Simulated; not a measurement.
# CoSe4GeCu2, r2SCAN +U: a self-consistent calculation at fixed positions

Program: an electronic-structure code (development build), plane waves with its own PAW datasets. The cell is a known structure type with other elements put in, then strained and with its atoms displaced. It was generated, and needn't be a real material.

## Input

Lengths are in Å, energies in eV and positions fractional. Keys for the starting density, mixing and convergence are left out.

```yaml
crystal:
  lattice:
    - [-0.016824, 5.722278, -0.065742]
    - [5.732998, -0.016824, 0.051088]
    - [2.807093, 2.91835, -5.787506]
  atoms:
    - { symbol: Co, position: [0.027072, 0.014754, 0.97021] }
    - { symbol: Se, position: [0.379325, 0.38434, 0.739841] }
    - { symbol: Se, position: [0.606327, 0.128167, 0.257537] }
    - { symbol: Se, position: [0.899403, 0.892547, 0.758789] }
    - { symbol: Se, position: [0.096802, 0.625344, 0.261669] }
    - { symbol: Ge, position: [0.479733, 0.473177, 0.011946] }
    - { symbol: Cu, position: [0.733287, 0.253694, 0.498062] }
    - { symbol: Cu, position: [0.251762, 0.765805, 0.505615] }
kpoints:
  mp_grid: { grid: [4, 4, 3], shift: [0.0, 0.0, 0.0] }
magnetization:
  spin_polarized: false
scf:
  occupations: { method: cold, width: 0.0178 }
  lower_state_search: "off"
hamiltonian:
  pseudopotentials: { kind: paw }
  xc: r2scan
  hubbard:
    projectors: all-electron-ortho-atomic
    sites:
      - { species: Co, l: d, u_eff: 1.99 }
      - { species: Cu, l: d, u_eff: 4.74 }
basis:
  ecutwfc: 500
```

## Result

- Free energy: -44607.3755 eV per cell, -5575.9219 eV per atom (its zero depends on the PAW datasets)
- Energy extrapolated to zero smearing: -44607.3753 eV per cell
- Valence electrons: 133
- k-points at the start of the run: 26
- Spin: not polarised

Electrons near each atom are the smooth valence density's integral over a sphere (radii in Å: Co 1.39, Se 1.40, Ge 1.40, Cu 1.40). The spheres may overlap, only waves up to 11 Å⁻¹ are summed, and the values aren't ionic charges.

| Atom | Electrons |
|---|---|
| Co 1 | 16.45 |
| Se 2 | 15.11 |
| Se 3 | 15.05 |
| Se 4 | 15.04 |
| Se 5 | 14.98 |
| Ge 6 | 12.72 |
| Cu 7 | 18.51 |
| Cu 8 | 18.51 |

Eigenvalues of the Hubbard occupation matrices (for one spin):

- Co 1 3d: 0.38 0.69 0.89 0.96 0.99
- Cu 7 3d: 0.98 0.98 0.99 0.99 0.99
- Cu 8 3d: 0.98 0.98 0.98 0.99 0.99

Long-wave Fourier components of the smooth valence density, as its integral over the cell times exp(-iG·r), in electrons:

| h k l | d, Å | Re | Im |
|---|---|---|---|
| 0 0 1 | 5.778 | -9.41 | 2.37 |
| 1 0 1 | 5.174 | 8.97 | 1.67 |
| 0 1 0 | 5.172 | 4.88 | -4.14 |
| 0 1 1 | 5.100 | 2.96 | 1.97 |
| 1 0 0 | 5.081 | 2.71 | -4.78 |
| 1 -1 0 | 4.061 | -7.03 | -9.23 |
| 1 1 1 | 4.038 | -6.95 | 8.43 |
| 1 -1 1 | 3.368 | 51.4 | 49.6 |
| 1 1 2 | 3.316 | 49.8 | -43.5 |
| 1 1 0 | 3.304 | 53.4 | 44.4 |
| 1 -1 -1 | 3.279 | 57.5 | -44.8 |
| 1 0 2 | 3.230 | -3.00 | 5.90 |
| 0 1 -1 | 3.224 | 3.36 | -5.77 |
| 0 1 2 | 3.171 | 2.78 | 5.46 |

This state isn't known to be the ground state.
